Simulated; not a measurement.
# Si3O6, a composed functional: a self-consistent calculation at fixed positions

Program: an electronic-structure code (development build), plane waves with its own PAW datasets. The cell matches entry 9005028 of the Crystallography Open Database, at 1.014 times its volume per atom.

## Input

Lengths are in Å, energies in eV and positions fractional. Keys for the starting density, mixing and convergence are left out.

```yaml
crystal:
  lattice:
    - [5.02082358, 0.0, 0.0]
    - [-2.51041179, 4.34816524, 0.0]
    - [0.0, 0.0, 5.48330884]
  atoms:
    - { symbol: Si, position: [0.5, 0.0, 0.0] }
    - { symbol: Si, position: [0.5, 0.5, 0.33333] }
    - { symbol: Si, position: [0.0, 0.5, 0.66667] }
    - { symbol: O, position: [0.4155, 0.20775, 0.16667] }
    - { symbol: O, position: [0.20775, 0.4155, 0.5] }
    - { symbol: O, position: [0.79225, 0.20775, 0.83334] }
    - { symbol: O, position: [0.5845, 0.79225, 0.16667] }
    - { symbol: O, position: [0.79225, 0.5845, 0.5] }
    - { symbol: O, position: [0.20775, 0.79225, 0.83334] }
kpoints:
  mp_grid: { grid: [4, 4, 4], shift: [0.0, 0.0, 0.5] }
magnetization:
  spin_polarized: false
scf:
  occupations: { method: fermi_dirac, width: 0.0367 }
  lower_state_search: "off"
hamiltonian:
  pseudopotentials: { kind: paw }
  xc: { exchange: { pbe: 0.32, rpbe: 0.68 }, correlation: pbe }
basis:
  ecutwfc: 420
```

## Result

- Free energy: -5335.4242 eV per cell, -592.8249 eV per atom (its zero depends on the PAW datasets)
- Energy extrapolated to zero smearing: -5335.4242 eV per cell
- Valence electrons: 48
- k-points at the start of the run: 8
- Spin: not polarised

Electrons near each atom are the smooth valence density's integral over a sphere (radii in Å: Si 1.40, O 0.95). The spheres may overlap, only waves up to 11 Å⁻¹ are summed, and the values aren't ionic charges.

| Atom | Electrons |
|---|---|
| Si 1 | 7.73 |
| Si 2 | 7.73 |
| Si 3 | 7.73 |
| O 4 | 6.03 |
| O 5 | 6.03 |
| O 6 | 6.03 |
| O 7 | 6.03 |
| O 8 | 6.03 |
| O 9 | 6.03 |

Long-wave Fourier components of the smooth valence density, as its integral over the cell times exp(-iG·r), in electrons:

| h k l | d, Å | Re | Im |
|---|---|---|---|
| 0 1 0 | 4.348 | -5.40 | 0.00 |
| 1 0 0 | 4.348 | -5.40 | 0.00 |
| 1 -1 0 | 4.348 | -5.40 | 0.00 |
| 0 1 1 | 3.407 | 13.4 | 0.00 |
| 0 1 -1 | 3.407 | 13.4 | 0.00 |
| 1 0 1 | 3.407 | -6.71 | 11.6 |
| 1 0 -1 | 3.407 | -6.71 | -11.6 |
| 1 -1 1 | 3.407 | -6.71 | -11.6 |
| 1 -1 -1 | 3.407 | -6.71 | 11.6 |
| 1 1 0 | 2.510 | -3.75 | 0.00 |
| 1 -2 0 | 2.510 | -3.75 | 0.00 |
| 2 -1 0 | 2.510 | -3.75 | 0.00 |
| 0 1 2 | 2.319 | -7.79 | 0.00 |
| 0 1 -2 | 2.319 | -7.79 | 0.00 |

This state isn't known to be the ground state.
